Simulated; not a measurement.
# B7N8, PBE: a self-consistent calculation at fixed positions

Program: an electronic-structure code (development build), plane waves with its own PAW datasets. The cell is a crystal's, with a point defect. It was generated, and needn't be a real material. It carries a charge of -1 e.

## Input

Lengths are in Å, energies in eV and positions fractional. Keys for the starting density, mixing and convergence are left out.

```yaml
crystal:
  lattice:
    - [0.0, 3.61504073, 3.61504073]
    - [3.61504073, 0.0, 3.61504073]
    - [3.61504073, 3.61504073, 0.0]
  atoms:
    - { symbol: B, position: [0.0, 0.0, 0.5] }
    - { symbol: B, position: [0.0, 0.5, 0.0] }
    - { symbol: B, position: [0.0, 0.5, 0.5] }
    - { symbol: B, position: [0.5, 0.0, 0.0] }
    - { symbol: B, position: [0.5, 0.0, 0.5] }
    - { symbol: B, position: [0.5, 0.5, 0.0] }
    - { symbol: B, position: [0.5, 0.5, 0.5] }
    - { symbol: "N", position: [0.125, 0.125, 0.125], spin: 0.5 }
    - { symbol: "N", position: [0.125, 0.125, 0.625], spin: 0.5 }
    - { symbol: "N", position: [0.125, 0.625, 0.125], spin: 0.5 }
    - { symbol: "N", position: [0.125, 0.625, 0.625] }
    - { symbol: "N", position: [0.625, 0.125, 0.125], spin: 0.5 }
    - { symbol: "N", position: [0.625, 0.125, 0.625] }
    - { symbol: "N", position: [0.625, 0.625, 0.125] }
    - { symbol: "N", position: [0.625, 0.625, 0.625] }
kpoints:
  mp_grid: { grid: [4, 4, 4], shift: [0.0, 0.0, 0.0] }
magnetization:
  spin_polarized: true
scf:
  occupations: { method: fermi_dirac, width: 0.0118 }
hamiltonian:
  pseudopotentials: { kind: paw }
  xc: pbe
basis:
  ecutwfc: 420
total_charge: -1
```

## Result

- Free energy: -4163.7833 eV per cell, -277.5856 eV per atom (its zero depends on the PAW datasets)
- Energy extrapolated to zero smearing: -4163.7830 eV per cell
- Valence electrons: 62
- k-points at the start of the run: 8
- Spin: collinear
- Total spin moment of the cell: about 2.0 μB

Electrons near each atom are the smooth valence density's integral over a sphere (radii in Å: B 1.15, N 1.02). The spheres may overlap, only waves up to 11 Å⁻¹ are summed, and the values aren't ionic charges. The spin moments are the program's own, from other spheres that don't overlap.

| Atom | Electrons | Spin moment, μB |
|---|---|---|
| B 1 | 4.33 | 0.00 |
| B 2 | 4.33 | 0.00 |
| B 3 | 4.33 | 0.00 |
| B 4 | 4.33 | 0.00 |
| B 5 | 4.33 | 0.00 |
| B 6 | 4.33 | 0.00 |
| B 7 | 4.33 | 0.00 |
| N 8 | 5.25 | 0.33 |
| N 9 | 5.25 | 0.33 |
| N 10 | 5.25 | 0.33 |
| N 11 | 5.52 | 0.01 |
| N 12 | 5.25 | 0.33 |
| N 13 | 5.52 | 0.01 |
| N 14 | 5.52 | 0.01 |
| N 15 | 5.52 | 0.01 |

Long-wave Fourier components of the smooth valence density, as the integral over the cell of the density times exp(-iG·r), in electrons:

| h k l | d, Å | Re | Im |
|---|---|---|---|
| 0 0 1 | 4.174 | -1.81 | -0.04 |
| 0 1 0 | 4.174 | -1.81 | -0.04 |
| 1 0 0 | 4.174 | -1.81 | -0.04 |
| 1 1 1 | 4.174 | -1.81 | 0.04 |
| 0 1 1 | 3.615 | -1.62 | 0.00 |
| 1 0 1 | 3.615 | -1.62 | 0.00 |
| 1 1 0 | 3.615 | -1.62 | 0.00 |
| 0 1 -1 | 2.556 | -0.96 | 0.00 |
| 1 0 -1 | 2.556 | -0.96 | 0.00 |
| 1 1 2 | 2.556 | -0.96 | 0.00 |
| 1 2 1 | 2.556 | -0.96 | 0.00 |
| 1 -1 0 | 2.556 | -0.96 | 0.00 |
| 2 1 1 | 2.556 | -0.96 | 0.00 |
| 0 1 2 | 2.180 | -0.64 | 0.09 |

This state isn't known to be the ground state.
